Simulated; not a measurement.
# Cs2PdC2, PBE with spin-orbit coupling: a self-consistent calculation at fixed positions

Program: an electronic-structure code (development build), plane waves with its own PAW datasets. The cell matches entry 1526416 of the Crystallography Open Database, at 0.988 times its volume per atom.

## Input

Lengths are in Å, energies in eV and positions fractional. Keys for the starting density, mixing and convergence are left out.

```yaml
crystal:
  lattice:
    - [2.800553, 4.8507, 0.0]
    - [-2.800553, 4.8507, 0.0]
    - [0.0, 0.0, 5.276411]
  atoms:
    - { symbol: Cs, position: [0.3333, 0.3334, 0.2736] }
    - { symbol: Cs, position: [0.6667, 0.6666, 0.7264] }
    - { symbol: Pd, position: [0.0, 0.0, 0.0] }
    - { symbol: C, position: [0.0, 0.0, 0.3811] }
    - { symbol: C, position: [0.0, 0.0, 0.6189] }
kpoints:
  mp_grid: { grid: [4, 4, 4], shift: [0.0, 0.0, 0.0] }
magnetization:
  noncollinear: true
  spin_orbit: true
scf:
  occupations: { method: fermi_dirac }
hamiltonian:
  pseudopotentials: { kind: paw_fr }
  xc: pbe
basis:
  ecutwfc: 420
```

## Result

- Free energy: -18826.6797 eV per cell, -3765.3359 eV per atom (its zero depends on the PAW datasets)
- Energy extrapolated to zero smearing: -18826.6797 eV per cell
- Valence electrons: 44
- k-points at the start of the run: 24
- Spin: spinor wavefunctions, with every site's spin moment under 0.01 μB

Electrons near each atom are the smooth valence density's integral over a sphere (radii in Å: Cs 1.40, Pd 1.40, C 1.06). The spheres may overlap, only waves up to 11 Å⁻¹ are summed, and the values aren't ionic charges.

| Atom | Electrons |
|---|---|
| Cs 1 | 6.70 |
| Cs 2 | 6.70 |
| Pd 3 | 17.55 |
| C 4 | 4.29 |
| C 5 | 4.29 |

Long-wave Fourier components of the smooth valence density, as its integral over the cell times exp(-iG·r), in electrons:

| h k l | d, Å | Re | Im |
|---|---|---|---|
| 0 0 1 | 5.276 | 8.75 | 0.00 |
| 0 1 0 | 4.851 | 16.3 | 0.00 |
| 1 0 0 | 4.851 | 16.3 | 0.00 |
| 1 1 0 | 4.851 | 16.3 | 0.00 |
| 0 1 1 | 3.571 | 2.71 | 0.00 |
| 0 1 -1 | 3.571 | 16.7 | 0.00 |
| 1 1 1 | 3.571 | 16.7 | 0.00 |
| 1 1 -1 | 3.571 | 2.71 | 0.00 |
| 1 0 1 | 3.571 | 2.71 | 0.00 |
| 1 0 -1 | 3.571 | 16.7 | 0.00 |
| 1 2 0 | 2.801 | 20.3 | 0.00 |
| 1 -1 0 | 2.801 | 20.3 | 0.00 |
| 2 1 0 | 2.801 | 20.3 | 0.00 |
| 0 0 2 | 2.638 | 6.62 | 0.00 |

This state isn't known to be the ground state.
